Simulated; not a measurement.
# PdHf2, ωPBEh: a self-consistent calculation at fixed positions

Program: an electronic-structure code (development build), plane waves with its own PAW datasets. The cell matches entry 1522586 of the Crystallography Open Database, at 0.987 times its volume per atom.

## Input

Lengths are in Å, energies in eV and positions fractional. Keys for the starting density, mixing and convergence are left out.

```yaml
crystal:
  lattice:
    - [0.0, 3.236745, 0.0]
    - [3.236745, 0.0, 0.0]
    - [1.618372, 1.618372, -5.50625]
  atoms:
    - { symbol: Pd, position: [0.0, 0.0, 0.0], spin: 1.0 }
    - { symbol: Hf, position: [0.33, 0.33, 0.34], spin: 0.0 }
    - { symbol: Hf, position: [0.67, 0.67, 0.66], spin: 0.0 }
kpoints:
  mp_grid: { grid: [4, 4, 2], shift: [0, 0, 0] }
magnetization:
  spin_polarized: true
scf:
  occupations: { method: fermi_dirac, width: 0.0428 }
hamiltonian:
  pseudopotentials: { kind: paw }
  xc: wpbeh
basis:
  ecutwfc: 420
```

## Result

The hybrid ran on the mesh above. Its free energy and density were then corrected to a 6×6×3 mesh, by adding the change that a PBE run showed between the two meshes.

- Free energy: -38398.7065 eV per cell, -12799.5688 eV per atom (its zero depends on the PAW datasets)
- Valence electrons: 70
- k-points at the start of the run: 14
- Spin: collinear
- Total spin moment of the cell: about 0.2 μB

Electrons near each atom are the smooth valence density's integral over a sphere (radii in Å: Pd 1.40, Hf 1.40). The spheres may overlap, only waves up to 11 Å⁻¹ are summed, and the values aren't ionic charges. The spin moments are the program's own, from other spheres that don't overlap.

| Atom | Electrons | Spin moment, μB |
|---|---|---|
| Pd 1 | 17.38 | 0.02 |
| Hf 2 | 24.06 | 0.04 |
| Hf 3 | 24.06 | 0.04 |

Long-wave Fourier components of the smooth valence density, as its integral over the cell times exp(-iG·r), in electrons:

| h k l | d, Å | Re | Im |
|---|---|---|---|
| 0 0 1 | 5.506 | -8.66 | 0.00 |
| 0 1 0 | 3.105 | -5.03 | 0.00 |
| 0 1 1 | 3.105 | -5.03 | 0.00 |
| 1 0 0 | 3.105 | -5.03 | 0.00 |
| 1 0 1 | 3.105 | -5.03 | 0.00 |
| 0 0 2 | 2.753 | -2.90 | 0.00 |
| 0 1 2 | 2.428 | 38.9 | 0.00 |
| 0 1 -1 | 2.428 | 38.9 | 0.00 |
| 1 0 2 | 2.428 | 38.9 | 0.00 |
| 1 0 -1 | 2.428 | 38.9 | 0.00 |
| 1 1 1 | 2.289 | 36.7 | 0.00 |
| 1 -1 0 | 2.289 | 36.7 | 0.00 |
| 1 1 0 | 2.113 | -5.71 | 0.00 |
| 1 1 2 | 2.113 | -5.72 | 0.00 |

This state isn't known to be the ground state.
